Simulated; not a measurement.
# P2Fe2Sr, PBE with spin-orbit coupling: a self-consistent calculation at fixed positions

Program: an electronic-structure code (development build), plane waves with its own PAW datasets. The cell is a known structure type with other elements put in, at an estimated volume. It was generated, and needn't be a real material.

## Input

Lengths are in Å, energies in eV and positions fractional. Keys for the starting density, mixing and convergence are left out.

```yaml
crystal:
  lattice:
    - [0.0, 4.13240353, 0.0]
    - [4.13240353, 0.0, 0.0]
    - [2.06620176, 2.06620176, -4.7350661]
  atoms:
    - { symbol: P, position: [0.386, 0.386, 0.228] }
    - { symbol: P, position: [0.614, 0.614, 0.772] }
    - { symbol: Fe, position: [0.75, 0.25, 0.5], spin: 4, spin_axis: [0.37135, 0.37135, -0.851] }
    - { symbol: Fe, position: [0.25, 0.75, 0.5], spin: 4, spin_axis: [0.37135, 0.37135, -0.851] }
    - { symbol: Sr, position: [0.0, 0.0, 0.0] }
kpoints:
  mp_grid: { grid: [5, 5, 4], shift: [0.5, 0.5, 0.5] }
magnetization:
  noncollinear: true
  spin_orbit: true
scf:
  occupations: { method: fermi_dirac }
hamiltonian:
  pseudopotentials: { kind: paw_fr }
  xc: pbe
basis:
  ecutwfc: 420
```

## Result

- Free energy: -14020.1180 eV per cell, -2804.0236 eV per atom (its zero depends on the PAW datasets)
- Energy extrapolated to zero smearing: -14020.0485 eV per cell
- Valence electrons: 52
- k-points at the start of the run: 30
- Spin: spinor wavefunctions
- Total spin moment of the cell: about (3.1, 3.1, 0.0) μB

Electrons near each atom are the smooth valence density's integral over a sphere (radii in Å: P 1.39, Fe 1.40, Sr 1.40). The spheres may overlap, only waves up to 11 Å⁻¹ are summed, and the values aren't ionic charges. The spin moments are the program's own, under a smooth weight round each atom that overlaps its neighbours', so an atom can show some of a neighbour's spin and they needn't add up to the total.

| Atom | Electrons | Spin moment (x, y, z), μB |
|---|---|---|
| P 1 | 4.93 | 0.01, 0.01, 0.00 |
| P 2 | 4.93 | 0.01, 0.01, 0.00 |
| Fe 3 | 15.67 | 1.49, 1.49, -0.01 |
| Fe 4 | 15.67 | 1.49, 1.49, -0.01 |
| Sr 5 | 8.23 | 0.00, 0.00, 0.00 |

Long-wave Fourier components of the smooth valence density, as its integral over the cell times exp(-iG·r), in electrons:

| h k l | d, Å | Re | Im |
|---|---|---|---|
| 0 0 1 | 4.735 | -19.7 | 0.00 |
| 0 1 0 | 3.788 | 1.95 | 0.00 |
| 1 0 0 | 3.788 | 1.95 | 0.00 |
| 0 1 1 | 3.788 | 1.95 | 0.00 |
| 1 0 1 | 3.788 | 1.95 | 0.00 |
| 1 1 1 | 2.922 | -14.7 | 0.00 |
| 1 -1 0 | 2.922 | -14.7 | 0.00 |
| 0 1 -1 | 2.509 | 4.81 | 0.00 |
| 1 0 -1 | 2.509 | 4.81 | 0.00 |
| 0 1 2 | 2.509 | 4.81 | 0.00 |
| 1 0 2 | 2.509 | 4.81 | 0.00 |
| 1 1 0 | 2.487 | 24.1 | 0.00 |
| 1 -1 1 | 2.487 | 24.1 | 0.00 |
| 1 -1 -1 | 2.487 | 24.1 | 0.00 |

This state isn't known to be the ground state.
